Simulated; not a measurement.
# Pd2LaSi2, PBE: a self-consistent calculation at fixed positions

Program: an electronic-structure code (development build), plane waves with its own PAW datasets. The cell is a known structure type with other elements put in, at an estimated volume. It was generated, and needn't be a real material.

## Input

Lengths are in Å, energies in eV and positions fractional. Keys for the starting density, mixing and convergence are left out.

```yaml
crystal:
  lattice:
    - [0.0, 4.202542, 0.0]
    - [4.202542, 0.0, 0.0]
    - [2.101271, 2.101271, -4.976483]
  atoms:
    - { symbol: Pd, position: [0.75, 0.25, 0.5] }
    - { symbol: Pd, position: [0.25, 0.75, 0.5] }
    - { symbol: La, position: [0.0, 0.0, 0.0] }
    - { symbol: Si, position: [0.38, 0.38, 0.24] }
    - { symbol: Si, position: [0.62, 0.62, 0.76] }
kpoints:
  mp_grid: { grid: [5, 5, 4], shift: [0.5, 0.5, 0.0] }
magnetization:
  spin_polarized: false
scf:
  occupations: { method: gaussian, width: 0.1472 }
  lower_state_search: "off"
hamiltonian:
  pseudopotentials: { kind: paw }
  xc: pbe
basis:
  ecutwfc: 420
```

## Result

- Free energy: -21471.9707 eV per cell, -4294.3941 eV per atom (its zero depends on the PAW datasets)
- Energy extrapolated to zero smearing: -21471.9476 eV per cell
- Valence electrons: 55
- k-points at the start of the run: 33
- Spin: not polarised

Electrons near each atom are the smooth valence density's integral over a sphere (radii in Å: Pd 1.40, La 1.40, Si 1.40). The spheres may overlap, only waves up to 11 Å⁻¹ are summed, and the values aren't ionic charges.

| Atom | Electrons |
|---|---|
| Pd 1 | 17.55 |
| Pd 2 | 17.55 |
| La 3 | 8.26 |
| Si 4 | 3.67 |
| Si 5 | 3.67 |

Long-wave Fourier components of the smooth valence density, as its integral over the cell times exp(-iG·r), in electrons:

| h k l | d, Å | Re | Im |
|---|---|---|---|
| 0 0 1 | 4.976 | -22.7 | 0.00 |
| 0 1 0 | 3.872 | 3.01 | 0.00 |
| 0 1 1 | 3.872 | 3.01 | 0.00 |
| 1 0 0 | 3.872 | 3.01 | 0.00 |
| 1 0 1 | 3.872 | 3.01 | 0.00 |
| 1 1 1 | 2.972 | -17.2 | 0.00 |
| 1 -1 0 | 2.972 | -17.2 | 0.00 |
| 0 1 2 | 2.604 | 3.81 | 0.00 |
| 0 1 -1 | 2.604 | 3.80 | 0.00 |
| 1 0 2 | 2.604 | 3.81 | 0.00 |
| 1 0 -1 | 2.604 | 3.80 | 0.00 |
| 1 1 0 | 2.551 | 23.0 | 0.00 |
| 1 1 2 | 2.551 | 23.0 | 0.00 |
| 1 -1 1 | 2.551 | 23.0 | 0.00 |

This state isn't known to be the ground state.
